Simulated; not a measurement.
# Cs2AgAuCl6, PBE: a self-consistent calculation at fixed positions

Program: an electronic-structure code (development build), plane waves with its own PAW datasets. The cell is strained, with displaced atoms. It was generated, and needn't be a real material.

## Input

Lengths are in Å, energies in eV and positions fractional. Keys for the starting density, mixing and convergence are left out.

```yaml
crystal:
  lattice:
    - [0.000369, 5.051562, 5.304047]
    - [5.116765, 0.104495, 5.19992]
    - [5.162768, 4.993439, 0.058492]
  atoms:
    - { symbol: Cs, position: [0.249623, 0.274668, 0.221211] }
    - { symbol: Cs, position: [0.743192, 0.742673, 0.739224] }
    - { symbol: Ag, position: [0.501704, 0.490371, 0.49632] }
    - { symbol: Au, position: [0.99576, 0.02899, 0.98126] }
    - { symbol: Cl, position: [0.777278, 0.249192, 0.223788] }
    - { symbol: Cl, position: [0.237085, 0.77244, 0.231903] }
    - { symbol: Cl, position: [0.250899, 0.749946, 0.746953] }
    - { symbol: Cl, position: [0.779724, 0.24173, 0.749132] }
    - { symbol: Cl, position: [0.237602, 0.247031, 0.758245] }
    - { symbol: Cl, position: [0.751836, 0.764301, 0.246928] }
kpoints:
  mp_grid: { grid: [3, 3, 3], shift: [0.5, 0.5, 0.5] }
magnetization:
  spin_polarized: false
scf:
  occupations: { method: fermi_dirac }
  lower_state_search: "off"
hamiltonian:
  pseudopotentials: { kind: paw }
  xc: pbe
basis:
  ecutwfc: 420
```

## Result

- Free energy: -38568.2411 eV per cell, -3856.8241 eV per atom (its zero depends on the PAW datasets)
- Energy extrapolated to zero smearing: -38568.1986 eV per cell
- Valence electrons: 98
- k-points at the start of the run: 14
- Spin: not polarised

Electrons near each atom are the smooth valence density's integral over a sphere (radii in Å: Cs 1.40, Ag 1.40, Au 1.40, Cl 1.28). The spheres may overlap, only waves up to 11 Å⁻¹ are summed, and the values aren't ionic charges.

| Atom | Electrons |
|---|---|
| Cs 1 | 6.70 |
| Cs 2 | 6.70 |
| Ag 3 | 17.88 |
| Au 4 | 17.94 |
| Cl 5 | 6.26 |
| Cl 6 | 6.23 |
| Cl 7 | 6.19 |
| Cl 8 | 6.34 |
| Cl 9 | 6.25 |
| Cl 10 | 6.18 |

Long-wave Fourier components of the smooth valence density, as the integral over the cell of the density times exp(-iG·r), in electrons:

| h k l | d, Å | Re | Im |
|---|---|---|---|
| 1 1 1 | 5.962 | 2.24 | -1.78 |
| 1 0 0 | 5.958 | 2.45 | 0.44 |
| 0 0 1 | 5.869 | 2.15 | 1.70 |
| 0 1 0 | 5.799 | -0.13 | -3.88 |
| 1 1 0 | 5.221 | 31.0 | -3.28 |
| 0 1 1 | 5.139 | 31.2 | -1.96 |
| 1 0 1 | 4.968 | 31.2 | 0.90 |
| 1 0 -1 | 3.679 | 27.1 | -2.40 |
| 2 1 1 | 3.658 | 27.2 | 1.63 |
| 1 2 1 | 3.646 | 26.4 | -1.04 |
| 1 1 2 | 3.589 | 26.5 | 2.82 |
| 1 -1 0 | 3.555 | 26.4 | 3.80 |
| 0 1 -1 | 3.543 | 25.7 | -4.47 |
| 2 1 0 | 3.163 | 1.29 | -2.52 |

This state isn't known to be the ground state.
